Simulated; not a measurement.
# Fe2C2O6, r2SCAN +U: a self-consistent calculation at fixed positions

Program: an electronic-structure code (development build), plane waves with its own PAW datasets. The cell matches entry 9015167 of the Crystallography Open Database, at 1.002 times its volume per atom.

## Input

Lengths are in Å, energies in eV and positions fractional. Keys for the starting density, mixing and convergence are left out.

```yaml
crystal:
  lattice:
    - [2.26063746, 1.30517671, 4.49226032]
    - [-2.26063746, 1.30517671, 4.49226032]
    - [0.0, -2.61036343, 4.49226032]
  atoms:
    - { symbol: Fe, position: [0.0, 0.0, 0.0], spin: 4.0 }
    - { symbol: Fe, position: [0.5, 0.5, 0.5], spin: -4.0 }
    - { symbol: C, position: [0.25, 0.25, 0.25], spin: 0.0 }
    - { symbol: C, position: [0.75, 0.75, 0.75], spin: 0.0 }
    - { symbol: O, position: [0.5279, 0.9721, 0.25], spin: 0.0 }
    - { symbol: O, position: [0.25, 0.5279, 0.9721], spin: 0.0 }
    - { symbol: O, position: [0.9721, 0.25, 0.5279], spin: 0.0 }
    - { symbol: O, position: [0.4721, 0.0279, 0.75], spin: 0.0 }
    - { symbol: O, position: [0.75, 0.4721, 0.0279], spin: 0.0 }
    - { symbol: O, position: [0.0279, 0.75, 0.4721], spin: 0.0 }
kpoints:
  mp_grid: { grid: [5, 5, 5], shift: [0.0, 0.0, 0.0] }
magnetization:
  spin_polarized: true
scf:
  occupations: { method: fermi_dirac, width: 0.0191 }
hamiltonian:
  pseudopotentials: { kind: paw }
  xc: r2scan
  hubbard: { projectors: atomic, sites: [{ species: Fe, l: d, u_eff: 3.35 }] }
basis:
  ecutwfc: 500
```

## Result

- Free energy: -12881.9818 eV per cell, -1288.1982 eV per atom (its zero depends on the PAW datasets)
- Energy extrapolated to zero smearing: -12881.9818 eV per cell
- Valence electrons: 76
- k-points at the start of the run: 63 (the crystal's symmetry wasn't imposed)
- Spin: collinear
- Total spin moment of the cell: about 0.0 μB

Electrons near each atom are the smooth valence density's integral over a sphere (radii in Å: Fe 1.40, C 1.06, O 0.95). The spheres may overlap, only waves up to 11 Å⁻¹ are summed, and the values aren't ionic charges. The spin moments are the program's own, from other spheres that don't overlap.

| Atom | Electrons | Spin moment, μB |
|---|---|---|
| Fe 1 | 16.09 | 3.37 |
| Fe 2 | 16.09 | -3.37 |
| C 3 | 6.35 | 0.00 |
| C 4 | 6.35 | 0.00 |
| O 5 | 6.15 | 0.00 |
| O 6 | 6.15 | 0.00 |
| O 7 | 6.15 | 0.00 |
| O 8 | 6.15 | 0.00 |
| O 9 | 6.15 | 0.00 |
| O 10 | 6.15 | 0.00 |

Long-wave Fourier components of the smooth valence density, as its integral over the cell times exp(-iG·r), in electrons:

| h k l | d, Å | Re | Im |
|---|---|---|---|
| 0 0 1 | 3.760 | -0.03 | 0.00 |
| 0 1 0 | 3.760 | 0.03 | 0.00 |
| 1 0 1 | 3.385 | 13.4 | 0.00 |
| 0 1 1 | 3.385 | 13.3 | 0.00 |
| 1 1 0 | 3.385 | 13.4 | 0.00 |
| 1 1 2 | 2.554 | 29.1 | 0.00 |
| 2 1 1 | 2.554 | 29.2 | 0.00 |
| 1 2 1 | 2.554 | 29.1 | 0.00 |
| 0 1 -1 | 2.261 | 12.3 | 0.00 |
| 1 0 -1 | 2.261 | 12.2 | 0.00 |
| 1 -1 0 | 2.261 | 12.2 | 0.00 |
| 2 2 2 | 2.246 | -5.11 | 0.00 |
| 2 1 2 | 2.220 | -0.20 | 0.00 |
| 2 2 1 | 2.220 | 0.20 | 0.00 |

This state isn't known to be the ground state.
